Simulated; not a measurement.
# HfAu, a composed functional: a self-consistent calculation at fixed positions

Program: an electronic-structure code (development build), plane waves with its own PAW datasets. The cell is a known structure type with other elements put in, at an estimated volume. It was generated, and needn't be a real material.

## Input

Lengths are in Å, energies in eV and positions fractional. Keys for the starting density, mixing and convergence are left out.

```yaml
crystal:
  lattice:
    - [3.353203, 0.0, 0.0]
    - [0.0, 3.353203, 0.0]
    - [0.0, 0.0, 3.353203]
  atoms:
    - { symbol: Hf, position: [0.5, 0.5, 0.5] }
    - { symbol: Au, position: [0.0, 0.0, 0.0] }
kpoints:
  mp_grid: { grid: [5, 5, 5], shift: [0.0, 0.0, 0.0] }
magnetization:
  spin_polarized: false
scf:
  occupations: { method: fermi_dirac, width: 0.0458 }
  lower_state_search: "off"
hamiltonian:
  pseudopotentials: { kind: paw }
  xc: { exchange: r2scan, correlation: pbesol }
basis:
  ecutwfc: 500
```

## Result

- Free energy: -28923.1666 eV per cell, -14461.5833 eV per atom (its zero depends on the PAW datasets)
- Energy extrapolated to zero smearing: -28923.1609 eV per cell
- Valence electrons: 45
- k-points at the start of the run: 10
- Spin: not polarised

Electrons near each atom are the smooth valence density's integral over a sphere (radii in Å: Hf 1.40, Au 1.40). The spheres may overlap, only waves up to 11 Å⁻¹ are summed, and the values aren't ionic charges.

| Atom | Electrons |
|---|---|
| Hf 1 | 23.92 |
| Au 2 | 18.11 |

Long-wave Fourier components of the smooth valence density, as the integral over the cell of the density times exp(-iG·r), in electrons:

| h k l | d, Å | Re | Im |
|---|---|---|---|
| 0 0 1 | 3.353 | -5.72 | 0.00 |
| 0 1 0 | 3.353 | -5.72 | 0.00 |
| 1 0 0 | 3.353 | -5.72 | 0.00 |
| 0 1 1 | 2.371 | 23.5 | 0.00 |
| 0 1 -1 | 2.371 | 23.5 | 0.00 |
| 1 0 1 | 2.371 | 23.5 | 0.00 |
| 1 0 -1 | 2.371 | 23.5 | 0.00 |
| 1 1 0 | 2.371 | 23.5 | 0.00 |
| 1 -1 0 | 2.371 | 23.5 | 0.00 |
| 1 1 1 | 1.936 | -5.12 | 0.00 |
| 1 1 -1 | 1.936 | -5.12 | 0.00 |
| 1 -1 1 | 1.936 | -5.12 | 0.00 |
| 1 -1 -1 | 1.936 | -5.12 | 0.00 |
| 0 0 2 | 1.677 | 14.6 | 0.00 |

This state isn't known to be the ground state.
